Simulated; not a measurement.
# Cu4Sc4O8, PBE +U: a self-consistent calculation at fixed positions

Program: an electronic-structure code (development build), plane waves with its own PAW datasets. The cell matches entry 4000157 of the Crystallography Open Database, at 1.024 times its volume per atom.

## Input

Lengths are in Å, energies in eV and positions fractional. Keys for the starting density, mixing and convergence are left out.

```yaml
crystal:
  lattice:
    - [3.24135146, 0.0, 0.0]
    - [-1.62067573, 2.80709522, 0.0]
    - [0.0, 0.0, 22.99572727]
  atoms:
    - { symbol: Cu, position: [0.3333, 0.6667, 0.125] }
    - { symbol: Cu, position: [0.3333, 0.6667, 0.625] }
    - { symbol: Cu, position: [0.6666, 0.3333, 0.375] }
    - { symbol: Cu, position: [0.6666, 0.3333, 0.875] }
    - { symbol: Sc, position: [0.0, 0.0, 0.0] }
    - { symbol: Sc, position: [0.0, 0.0, 0.5] }
    - { symbol: Sc, position: [0.0, 0.0, 0.25] }
    - { symbol: Sc, position: [0.0, 0.0, 0.75] }
    - { symbol: O, position: [0.3333, 0.6667, 0.044705] }
    - { symbol: O, position: [0.3333, 0.6667, 0.544705] }
    - { symbol: O, position: [0.6666, 0.3333, 0.294705] }
    - { symbol: O, position: [0.6666, 0.3333, 0.794705] }
    - { symbol: O, position: [0.3333, 0.6667, 0.205295] }
    - { symbol: O, position: [0.3333, 0.6667, 0.705295] }
    - { symbol: O, position: [0.6667, 0.3334, 0.455295] }
    - { symbol: O, position: [0.6667, 0.3334, 0.955295] }
kpoints:
  mp_grid: { grid: [6, 6, 1], shift: [0.0, 0.0, 0.5] }
magnetization:
  spin_polarized: true
scf:
  occupations: { method: fermi_dirac }
hamiltonian:
  pseudopotentials: { kind: paw }
  xc: pbe
  hubbard:
    projectors: all-electron-ortho-atomic
    sites: [{ species: Cu, l: d, u_eff: 2.56 }]
basis:
  ecutwfc: 420
```

## Result

- Free energy: -39600.1045 eV per cell, -2475.0065 eV per atom (its zero depends on the PAW datasets)
- Energy extrapolated to zero smearing: -39600.1045 eV per cell
- Valence electrons: 168
- k-points at the start of the run: 20
- Spin: collinear, with every site's spin moment under 0.01 μB

Electrons near each atom are the smooth valence density's integral over a sphere (radii in Å: Cu 1.40, Sc 1.40, O 0.95). The spheres may overlap, only waves up to 11 Å⁻¹ are summed, and the values aren't ionic charges.

| Atom | Electrons |
|---|---|
| Cu 1 | 18.93 |
| Cu 2 | 18.93 |
| Cu 3 | 18.93 |
| Cu 4 | 18.93 |
| Sc 5 | 9.90 |
| Sc 6 | 9.90 |
| Sc 7 | 9.89 |
| Sc 8 | 9.89 |
| O 9 | 5.76 |
| O 10 | 5.76 |
| O 11 | 5.76 |
| O 12 | 5.76 |
| O 13 | 5.76 |
| O 14 | 5.76 |
| O 15 | 5.76 |
| O 16 | 5.76 |

Long-wave Fourier components of the smooth valence density, as its integral over the cell times exp(-iG·r), in electrons:

| h k l | d, Å | Re | Im |
|---|---|---|---|
| 0 0 4 | 5.749 | -14.2 | 0.00 |
| 0 0 8 | 2.874 | 59.8 | 0.00 |
| 0 1 0 | 2.807 | -21.8 | 0.00 |
| 1 0 0 | 2.807 | -21.8 | -0.01 |
| 1 -1 0 | 2.807 | -21.8 | -0.01 |
| 0 1 2 | 2.727 | 63.7 | 0.00 |
| 0 1 -2 | 2.727 | -63.7 | 0.00 |
| 1 0 2 | 2.727 | -63.6 | -0.02 |
| 1 0 -2 | 2.727 | 63.7 | 0.02 |
| 1 -1 2 | 2.727 | 63.6 | 0.02 |
| 1 -1 -2 | 2.727 | -63.6 | -0.02 |
| 0 1 4 | 2.522 | 41.3 | 0.00 |
| 0 1 -4 | 2.522 | 41.3 | 0.00 |
| 1 0 4 | 2.522 | 41.3 | 0.01 |

This state isn't known to be the ground state.
